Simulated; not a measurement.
# Ge2P2Co2Si2HoCr2, r2SCAN: a self-consistent calculation at fixed positions

Program: an electronic-structure code (development build), plane waves with its own PAW datasets. The cell is a stack of two films. It was generated, and needn't be a real material.

## Input

Lengths are in Å, energies in eV and positions fractional. Keys for the starting density, mixing and convergence are left out.

```yaml
crystal:
  lattice:
    - [6.615762, -0.019083, -0.027324]
    - [-0.015603, 5.465868, -0.000778]
    - [-0.022588, -0.000786, 5.480803]
  atoms:
    - { symbol: Ge, position: [0.259366, 0.004857, 0.202027] }
    - { symbol: Ge, position: [0.614492, 0.439811, 0.17476] }
    - { symbol: P, position: [0.26657, 0.426003, 0.181659] }
    - { symbol: P, position: [0.602264, 0.945106, 0.189275] }
    - { symbol: Co, position: [0.936649, 0.687404, 0.163906] }
    - { symbol: Co, position: [0.918483, 0.217283, 0.179793] }
    - { symbol: Si, position: [0.887701, 0.728609, 0.611177] }
    - { symbol: Si, position: [0.517911, 0.710787, 0.812751] }
    - { symbol: Ho, position: [0.72772, 0.195309, 0.679685] }
    - { symbol: Cr, position: [0.193118, 0.936266, 0.692566] }
    - { symbol: Cr, position: [0.186091, 0.422587, 0.712054] }
kpoints:
  mp_grid: { grid: [3, 4, 4], shift: [0.0, 0.5, 0.5] }
magnetization:
  spin_polarized: false
scf:
  occupations: { method: fermi_dirac }
  lower_state_search: standard
hamiltonian:
  pseudopotentials: { kind: paw }
  xc: r2scan
basis:
  ecutwfc: 500
```

## Result

- Free energy: -39751.5437 eV per cell, -3613.7767 eV per atom (its zero depends on the PAW datasets)
- Energy extrapolated to zero smearing: -39751.1383 eV per cell
- Valence electrons: 129
- k-points at the start of the run: 24
- Spin: not polarised

Electrons near each atom are the smooth valence density's integral over a sphere (radii in Å: Ge 1.40, P 1.39, Co 1.39, Si 1.40, Ho 1.40, Cr 1.40). The spheres may overlap, only waves up to 11 Å⁻¹ are summed, and the values aren't ionic charges.

| Atom | Electrons |
|---|---|
| Ge 1 | 13.15 |
| Ge 2 | 13.19 |
| P 3 | 4.64 |
| P 4 | 4.60 |
| Co 5 | 16.43 |
| Co 6 | 16.57 |
| Si 7 | 3.34 |
| Si 8 | 3.28 |
| Ho 9 | 18.91 |
| Cr 10 | 13.18 |
| Cr 11 | 13.00 |

Long-wave Fourier components of the smooth valence density, as its integral over the cell times exp(-iG·r), in electrons:

| h k l | d, Å | Re | Im |
|---|---|---|---|
| 1 0 0 | 6.615 | 20.7 | 5.30 |
| 0 0 1 | 5.481 | 10.7 | -12.6 |
| 0 1 0 | 5.466 | 3.77 | -18.5 |
| 1 0 -1 | 4.238 | -6.56 | 10.8 |
| 1 -1 0 | 4.226 | -13.2 | -13.6 |
| 1 0 1 | 4.204 | 13.9 | -3.39 |
| 1 1 0 | 4.202 | 17.2 | -6.38 |
| 0 1 -1 | 3.871 | -12.5 | -0.86 |
| 0 1 1 | 3.869 | -0.60 | 8.66 |
| 1 -1 -1 | 3.355 | 24.0 | 5.86 |
| 1 1 -1 | 3.344 | 12.9 | -11.2 |
| 1 -1 1 | 3.338 | -11.9 | -17.6 |
| 1 1 1 | 3.326 | -19.4 | -0.89 |
| 2 0 0 | 3.308 | -20.8 | -6.21 |

This state isn't known to be the ground state.
